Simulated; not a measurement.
# Co2Sb2S2, PBE0: a self-consistent calculation at fixed positions

Program: an electronic-structure code (development build), plane waves with its own PAW datasets. The cell matches entry 9004093 of the Crystallography Open Database, at 0.979 times its volume per atom.

## Input

Lengths are in Å, energies in eV and positions fractional. Keys for the starting density, mixing and convergence are left out.

```yaml
crystal:
  lattice:
    - [4.837821, 0.0, 0.0]
    - [0.0, 5.809754, 0.0]
    - [0.0, 0.0, 3.581954]
  atoms:
    - { symbol: Co, position: [0.2806, 0.0, 0.0], spin: 3.0 }
    - { symbol: Co, position: [0.7194, 0.5, 0.5], spin: 3.0 }
    - { symbol: Sb, position: [0.0412, 0.374, 0.0] }
    - { symbol: Sb, position: [0.9588, 0.874, 0.5] }
    - { symbol: S, position: [0.454, 0.6337, 0.0] }
    - { symbol: S, position: [0.546, 0.1337, 0.5] }
kpoints:
  mp_grid: { grid: [2, 2, 3], shift: [0, 0, 0] }
magnetization:
  spin_polarized: true
scf:
  occupations: { method: gaussian, width: 0.0603 }
hamiltonian:
  pseudopotentials: { kind: paw }
  xc: pbe0
basis:
  ecutwfc: 420
```

## Result

The hybrid ran on the mesh above. Its free energy and density were then corrected to a 4×3×5 mesh, by adding the change that a PBE run showed between the two meshes.

- Free energy: -25031.9722 eV per cell, -4171.9954 eV per atom (its zero depends on the PAW datasets)
- Valence electrons: 76
- k-points at the start of the run: 8
- Spin: collinear, with every site's spin moment under 0.01 μB

Electrons near each atom are the smooth valence density's integral over a sphere (radii in Å: Co 1.39, Sb 1.40, S 1.32). The spheres may overlap, only waves up to 11 Å⁻¹ are summed, and the values aren't ionic charges.

| Atom | Electrons |
|---|---|
| Co 1 | 17.20 |
| Co 2 | 17.20 |
| Sb 3 | 13.26 |
| Sb 4 | 13.26 |
| S 5 | 5.49 |
| S 6 | 5.49 |

Long-wave Fourier components of the smooth valence density, as its integral over the cell times exp(-iG·r), in electrons:

| h k l | d, Å | Re | Im |
|---|---|---|---|
| 1 0 0 | 4.838 | 8.89 | 0.00 |
| 1 1 0 | 3.718 | -2.30 | -22.3 |
| 1 -1 0 | 3.718 | 2.30 | -22.3 |
| 0 1 1 | 3.049 | 9.40 | -8.82 |
| 0 1 -1 | 3.049 | 9.40 | -8.82 |
| 0 2 0 | 2.905 | 24.2 | 12.3 |
| 1 0 1 | 2.879 | 0.00 | -30.1 |
| 1 0 -1 | 2.879 | 0.00 | -30.1 |
| 1 1 1 | 2.579 | -12.4 | -13.3 |
| 1 1 -1 | 2.579 | -12.4 | -13.3 |
| 1 -1 1 | 2.579 | -12.4 | 13.3 |
| 1 -1 -1 | 2.579 | -12.4 | 13.3 |
| 1 2 0 | 2.490 | -4.04 | 17.8 |
| 1 -2 0 | 2.490 | -4.04 | -17.8 |

This state isn't known to be the ground state. A hybrid can settle in a wrong state on a partly filled d or f shell, so these values are doubtful.
